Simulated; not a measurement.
# O6Pb2SeCo, a composed functional: a self-consistent calculation at fixed positions

Program: an electronic-structure code (development build), plane waves with its own PAW datasets. The cell is a slab in vacuum. It was generated, and needn't be a real material.

## Input

Lengths are in Å, energies in eV and positions fractional. Keys for the starting density, mixing and convergence are left out.

```yaml
crystal:
  lattice:
    - [5.53514, 0.0, 0.0]
    - [2.844578, 4.864553, 0.0]
    - [0.0, 0.0, 16.030446]
  atoms:
    - { symbol: O, position: [0.858973, 0.415696, 0.101699] }
    - { symbol: O, position: [0.377477, 0.899022, 0.105414] }
    - { symbol: O, position: [0.521096, 0.048083, 0.233385] }
    - { symbol: O, position: [0.992497, 0.570908, 0.233121] }
    - { symbol: O, position: [0.522288, 0.574818, 0.233437] }
    - { symbol: O, position: [0.844002, 0.88903, 0.113558] }
    - { symbol: Pb, position: [0.372489, 0.392922, 0.107278] }
    - { symbol: Pb, position: [0.008588, 0.049423, 0.243714] }
    - { symbol: Se, position: [0.692693, 0.715926, 0.171501] }
    - { symbol: Co, position: [0.998468, 0.065081, 0.032682] }
kpoints:
  mp_grid: { grid: [4, 4, 1], shift: [0.5, 0.0, 0.0] }
magnetization:
  spin_polarized: false
scf:
  occupations: { method: fermi_dirac }
  lower_state_search: "off"
hamiltonian:
  pseudopotentials: { kind: paw }
  xc: { exchange: r2scan, correlation: pbe }
basis:
  ecutwfc: 500
```

## Result

- Free energy: -37845.7999 eV per cell, -3784.5800 eV per atom (its zero depends on the PAW datasets)
- Energy extrapolated to zero smearing: -37845.6931 eV per cell
- Valence electrons: 97
- k-points at the start of the run: 8
- Spin: not polarised

Electrons near each atom are the smooth valence density's integral over a sphere (radii in Å: O 0.95, Pb 1.40, Se 1.40, Co 1.39). The spheres may overlap, only waves up to 11 Å⁻¹ are summed, and the values aren't ionic charges.

| Atom | Electrons |
|---|---|
| O 1 | 5.71 |
| O 2 | 5.68 |
| O 3 | 5.60 |
| O 4 | 5.72 |
| O 5 | 5.67 |
| O 6 | 5.73 |
| Pb 7 | 11.72 |
| Pb 8 | 11.66 |
| Se 9 | 17.17 |
| Co 10 | 16.06 |

Long-wave Fourier components of the smooth valence density, as its integral over the cell times exp(-iG·r), in electrons:

| h k l | d, Å | Re | Im |
|---|---|---|---|
| 0 0 1 | 16.030 | 50.8 | -68.4 |
| 0 0 2 | 8.015 | -16.4 | -52.7 |
| 0 0 3 | 5.343 | -19.5 | -5.72 |
| 0 1 0 | 4.865 | 11.7 | 4.46 |
| 1 1 0 | 4.844 | 5.35 | -10.2 |
| 1 0 0 | 4.778 | 10.3 | 11.0 |
| 0 1 1 | 4.655 | 16.8 | -4.61 |
| 0 1 -1 | 4.655 | -0.33 | 1.60 |
| 1 1 1 | 4.637 | 0.50 | -1.80 |
| 1 1 -1 | 4.637 | 13.1 | -8.89 |
| 1 0 1 | 4.579 | 18.6 | 3.07 |
| 1 0 -1 | 4.579 | -1.99 | 5.05 |
| 0 1 2 | 4.159 | 13.3 | -12.0 |
| 0 1 -2 | 4.159 | 0.97 | -13.4 |

This state isn't known to be the ground state.
